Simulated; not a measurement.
# CuZr2Bi3, PBE: a self-consistent calculation at fixed positions

Program: an electronic-structure code (development build), plane waves with its own PAW datasets. The cell is a known structure type with other elements put in, then strained and with its atoms displaced. It was generated, and needn't be a real material.

## Input

Lengths are in Å, energies in eV and positions fractional. Keys for the starting density, mixing and convergence are left out.

```yaml
crystal:
  lattice:
    - [4.147228, -0.134374, -0.115451]
    - [-0.134374, 4.115571, 0.045852]
    - [-0.254819, 0.101203, 8.88323]
  atoms:
    - { symbol: Cu, position: [0.978574, 0.002851, 0.99782] }
    - { symbol: Zr, position: [0.99845, 0.478877, 0.735936] }
    - { symbol: Zr, position: [0.487175, 0.981018, 0.274434] }
    - { symbol: Bi, position: [0.519984, 0.497711, 0.004417] }
    - { symbol: Bi, position: [0.002761, 0.497414, 0.368948] }
    - { symbol: Bi, position: [0.466328, 0.996939, 0.617168] }
kpoints:
  mp_grid: { grid: [4, 5, 2], shift: [0.5, 0.5, 0.0] }
magnetization:
  spin_polarized: false
scf:
  occupations: { method: fermi_dirac }
  lower_state_search: "off"
hamiltonian:
  pseudopotentials: { kind: paw }
  xc: pbe
basis:
  ecutwfc: 420
```

## Result

- Free energy: -52183.3276 eV per cell, -8697.2213 eV per atom (its zero depends on the PAW datasets)
- Energy extrapolated to zero smearing: -52183.2545 eV per cell
- Valence electrons: 88
- k-points at the start of the run: 20
- Spin: not polarised

Electrons near each atom are the smooth valence density's integral over a sphere (radii in Å: Cu 1.40, Zr 1.40, Bi 1.40). The spheres may overlap, only waves up to 11 Å⁻¹ are summed, and the values aren't ionic charges.

| Atom | Electrons |
|---|---|
| Cu 1 | 18.34 |
| Zr 2 | 9.89 |
| Zr 3 | 9.96 |
| Bi 4 | 12.91 |
| Bi 5 | 12.99 |
| Bi 6 | 12.97 |

Long-wave Fourier components of the smooth valence density, as its integral over the cell times exp(-iG·r), in electrons:

| h k l | d, Å | Re | Im |
|---|---|---|---|
| 0 0 1 | 8.871 | 9.91 | -0.89 |
| 0 0 2 | 4.436 | 11.6 | 0.95 |
| 1 0 0 | 4.136 | 6.08 | 0.55 |
| 0 1 0 | 4.108 | 5.97 | -0.52 |
| 1 0 -1 | 3.831 | 6.37 | 3.59 |
| 0 1 1 | 3.756 | 6.67 | -0.78 |
| 0 1 -1 | 3.700 | 3.54 | -0.27 |
| 1 0 1 | 3.671 | 7.67 | 6.41 |
| 1 0 -2 | 3.112 | 6.33 | -10.8 |
| 0 1 2 | 3.044 | 8.13 | -12.6 |
| 1 -1 0 | 3.013 | -5.20 | 0.85 |
| 0 1 -2 | 2.985 | 8.30 | 11.8 |
| 0 0 3 | 2.957 | 37.0 | 0.96 |
| 1 0 2 | 2.945 | 3.79 | 16.5 |

This state isn't known to be the ground state.
